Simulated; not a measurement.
# K2PtCl5Se, PBE: a self-consistent calculation at fixed positions

Program: an electronic-structure code (development build), plane waves with its own PAW datasets. The cell is a crystal's, with a point defect. It was generated, and needn't be a real material.

## Input

Lengths are in Å, energies in eV and positions fractional. Keys for the starting density, mixing and convergence are left out.

```yaml
crystal:
  lattice:
    - [0.092945, 5.039851, 4.594579]
    - [4.841165, 0.024369, 4.663155]
    - [4.880645, 5.147908, -0.015111]
  atoms:
    - { symbol: K, position: [0.243879, 0.241891, 0.252778] }
    - { symbol: K, position: [0.750162, 0.735942, 0.749319] }
    - { symbol: Pt, position: [0.98446, 0.99021, 0.012417] }
    - { symbol: Cl, position: [0.771282, 0.247226, 0.223418] }
    - { symbol: Cl, position: [0.248483, 0.747047, 0.234835] }
    - { symbol: Cl, position: [0.245784, 0.761918, 0.751218] }
    - { symbol: Se, position: [0.764419, 0.229224, 0.757848] }
    - { symbol: Cl, position: [0.21639, 0.246059, 0.773644] }
    - { symbol: Cl, position: [0.755427, 0.744998, 0.253912] }
kpoints:
  mp_grid: { grid: [4, 3, 3], shift: [0.5, 0.0, 0.5] }
magnetization:
  spin_polarized: false
scf:
  occupations: { method: fermi_dirac }
  lower_state_search: "off"
hamiltonian:
  pseudopotentials: { kind: paw }
  xc: pbe
basis:
  ecutwfc: 420
```

## Result

- Free energy: -26473.5554 eV per cell, -2941.5062 eV per atom (its zero depends on the PAW datasets)
- Energy extrapolated to zero smearing: -26473.4589 eV per cell
- Valence electrons: 87
- k-points at the start of the run: 18
- Spin: not polarised

Electrons near each atom are the smooth valence density's integral over a sphere (radii in Å: K 1.40, Pt 1.40, Cl 1.28, Se 1.40). The spheres may overlap, only waves up to 11 Å⁻¹ are summed, and the values aren't ionic charges.

| Atom | Electrons |
|---|---|
| K 1 | 7.82 |
| K 2 | 7.81 |
| Pt 3 | 17.33 |
| Cl 4 | 6.28 |
| Cl 5 | 6.21 |
| Cl 6 | 6.22 |
| Se 7 | 14.88 |
| Cl 8 | 6.28 |
| Cl 9 | 6.34 |

Long-wave Fourier components of the smooth valence density, as its integral over the cell times exp(-iG·r), in electrons:

| h k l | d, Å | Re | Im |
|---|---|---|---|
| 0 0 1 | 5.638 | 18.0 | 7.15 |
| 1 1 1 | 5.619 | 17.5 | 9.59 |
| 0 1 0 | 5.587 | 17.1 | -7.26 |
| 1 0 0 | 5.480 | 19.0 | 9.74 |
| 1 0 1 | 5.080 | 3.58 | 1.81 |
| 0 1 1 | 4.813 | 19.6 | -0.56 |
| 1 1 0 | 4.636 | 19.2 | -0.33 |
| 1 1 2 | 3.542 | 7.51 | -0.41 |
| 0 1 -1 | 3.454 | 7.22 | -1.14 |
| 1 -1 0 | 3.448 | 7.39 | 3.24 |
| 2 1 1 | 3.395 | 7.05 | 2.52 |
| 1 2 1 | 3.358 | 21.9 | 5.10 |
| 1 0 -1 | 3.320 | 22.3 | 1.20 |
| 1 0 2 | 3.055 | 8.81 | -7.79 |

This state isn't known to be the ground state.
